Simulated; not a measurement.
# K2In2H4, HSE06: a self-consistent calculation at fixed positions

Program: an electronic-structure code (development build), plane waves with its own PAW datasets. The cell is a known structure type with other elements put in, then strained and with its atoms displaced. It was generated, and needn't be a real material.

## Input

Lengths are in Å, energies in eV and positions fractional. Keys for the starting density, mixing and convergence are left out.

```yaml
crystal:
  lattice:
    - [-3.510433, 3.614304, 3.033341]
    - [3.619252, -3.571446, 3.110902]
    - [3.520757, 3.58177, -2.982946]
  atoms:
    - { symbol: K, position: [0.258336, 0.221162, 0.007613] }
    - { symbol: K, position: [0.74554, 0.773339, 0.021184] }
    - { symbol: In, position: [0.784016, 0.303478, 0.525633] }
    - { symbol: In, position: [0.26836, 0.758208, 0.544199] }
    - { symbol: H, position: [0.228618, 0.358351, 0.532882] }
    - { symbol: H, position: [0.358453, 0.856232, 0.160742] }
    - { symbol: H, position: [0.813557, 0.651294, 0.4507] }
    - { symbol: H, position: [0.701608, 0.179943, 0.827285] }
kpoints:
  mp_grid: { grid: [2, 2, 2], shift: [0, 0, 0] }
magnetization:
  spin_polarized: false
scf:
  occupations: { method: fermi_dirac }
hamiltonian:
  pseudopotentials: { kind: paw }
  xc: hse06
basis:
  ecutwfc: 420
```

## Result

The hybrid ran on the mesh above. Its free energy and density were then corrected to a 4×4×4 mesh, by adding the change that a PBE run showed between the two meshes.

- Free energy: -14341.0247 eV per cell, -1792.6281 eV per atom (its zero depends on the PAW datasets)
- Valence electrons: 48
- k-points at the start of the run: 8
- Spin: not polarised

Electrons near each atom are the smooth valence density's integral over a sphere (radii in Å: K 1.40, In 1.40, H 0.66). The spheres may overlap, only waves up to 11 Å⁻¹ are summed, and the values aren't ionic charges.

| Atom | Electrons |
|---|---|
| K 1 | 7.84 |
| K 2 | 7.84 |
| In 3 | 11.39 |
| In 4 | 11.38 |
| H 5 | 0.57 |
| H 6 | 0.55 |
| H 7 | 0.59 |
| H 8 | 0.58 |

Long-wave Fourier components of the smooth valence density, as its integral over the cell times exp(-iG·r), in electrons:

| h k l | d, Å | Re | Im |
|---|---|---|---|
| 0 0 1 | 5.073 | -7.37 | 3.18 |
| 1 -1 0 | 5.061 | -7.87 | -0.99 |
| 0 1 0 | 4.739 | -0.77 | 0.54 |
| 1 0 0 | 4.704 | 0.05 | -0.10 |
| 0 1 -1 | 4.639 | 5.47 | 0.39 |
| 1 0 -1 | 4.575 | -3.27 | -0.27 |
| 1 -1 1 | 3.598 | 25.7 | -4.53 |
| 1 -1 -1 | 3.568 | 26.3 | 5.17 |
| 1 1 -1 | 3.070 | -22.0 | 0.26 |
| 0 1 1 | 2.883 | 5.64 | -0.72 |
| 1 0 1 | 2.883 | -1.16 | 0.18 |
| 1 -2 0 | 2.864 | 4.49 | 0.67 |
| 1 -2 1 | 2.849 | 0.78 | -0.40 |
| 2 -1 0 | 2.840 | 0.04 | -0.43 |

This state isn't known to be the ground state.
